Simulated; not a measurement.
# In5Zn4, PBE: a self-consistent calculation at fixed positions

Program: an electronic-structure code (development build), plane waves with its own PAW datasets. The cell is a known structure type with other elements put in, at an estimated volume. It was generated, and needn't be a real material.

## Input

Lengths are in Å, energies in eV and positions fractional. Keys for the starting density, mixing and convergence are left out.

```yaml
crystal:
  lattice:
    - [0.0, 0.0, 3.640538]
    - [5.030583, -5.030583, 1.820269]
    - [5.030583, 5.030583, -1.820269]
  atoms:
    - { symbol: In, position: [0.328, 0.0, 0.656] }
    - { symbol: In, position: [0.328, 0.344, 0.0] }
    - { symbol: In, position: [0.672, 0.0, 0.344] }
    - { symbol: In, position: [0.672, 0.656, 0.0] }
    - { symbol: Zn, position: [0.0, 0.348, 0.348] }
    - { symbol: Zn, position: [0.348, 0.652, 0.348] }
    - { symbol: Zn, position: [0.0, 0.652, 0.652] }
    - { symbol: Zn, position: [0.652, 0.348, 0.652] }
    - { symbol: In, position: [0.0, 0.0, 0.0] }
kpoints:
  mp_grid: { grid: [5, 3, 3], shift: [0.5, 0.5, 0.5] }
magnetization:
  spin_polarized: false
scf:
  occupations: { method: fermi_dirac }
  lower_state_search: "off"
hamiltonian:
  pseudopotentials: { kind: paw }
  xc: pbe
basis:
  ecutwfc: 420
```

## Result

- Free energy: -41263.6395 eV per cell, -4584.8488 eV per atom (its zero depends on the PAW datasets)
- Energy extrapolated to zero smearing: -41263.5642 eV per cell
- Valence electrons: 113
- k-points at the start of the run: 16
- Spin: not polarised

Electrons near each atom are the smooth valence density's integral over a sphere (radii in Å: In 1.40, Zn 1.40). The spheres may overlap, only waves up to 11 Å⁻¹ are summed, and the values aren't ionic charges.

| Atom | Electrons |
|---|---|
| In 1 | 11.52 |
| In 2 | 11.52 |
| In 3 | 11.52 |
| In 4 | 11.52 |
| Zn 5 | 11.08 |
| Zn 6 | 11.08 |
| Zn 7 | 11.08 |
| Zn 8 | 11.08 |
| In 9 | 11.50 |

Long-wave Fourier components of the smooth valence density, as its integral over the cell times exp(-iG·r), in electrons:

| h k l | d, Å | Re | Im |
|---|---|---|---|
| 0 0 1 | 7.114 | -3.86 | 0.00 |
| 0 1 0 | 7.114 | -3.86 | 0.00 |
| 0 1 1 | 5.031 | 1.06 | 0.00 |
| 0 1 -1 | 5.031 | 1.06 | 0.00 |
| 0 0 2 | 3.557 | 7.14 | 0.00 |
| 0 2 0 | 3.557 | 7.14 | 0.00 |
| 1 0 0 | 3.423 | 0.19 | 0.00 |
| 1 0 -1 | 3.423 | 0.20 | 0.00 |
| 1 1 0 | 3.423 | 0.20 | 0.00 |
| 1 1 -1 | 3.423 | 0.20 | 0.00 |
| 0 1 2 | 3.182 | -0.24 | 0.00 |
| 0 1 -2 | 3.182 | -0.24 | 0.00 |
| 0 2 1 | 3.182 | -0.24 | 0.00 |
| 0 2 -1 | 3.182 | -0.24 | 0.00 |

This state isn't known to be the ground state.
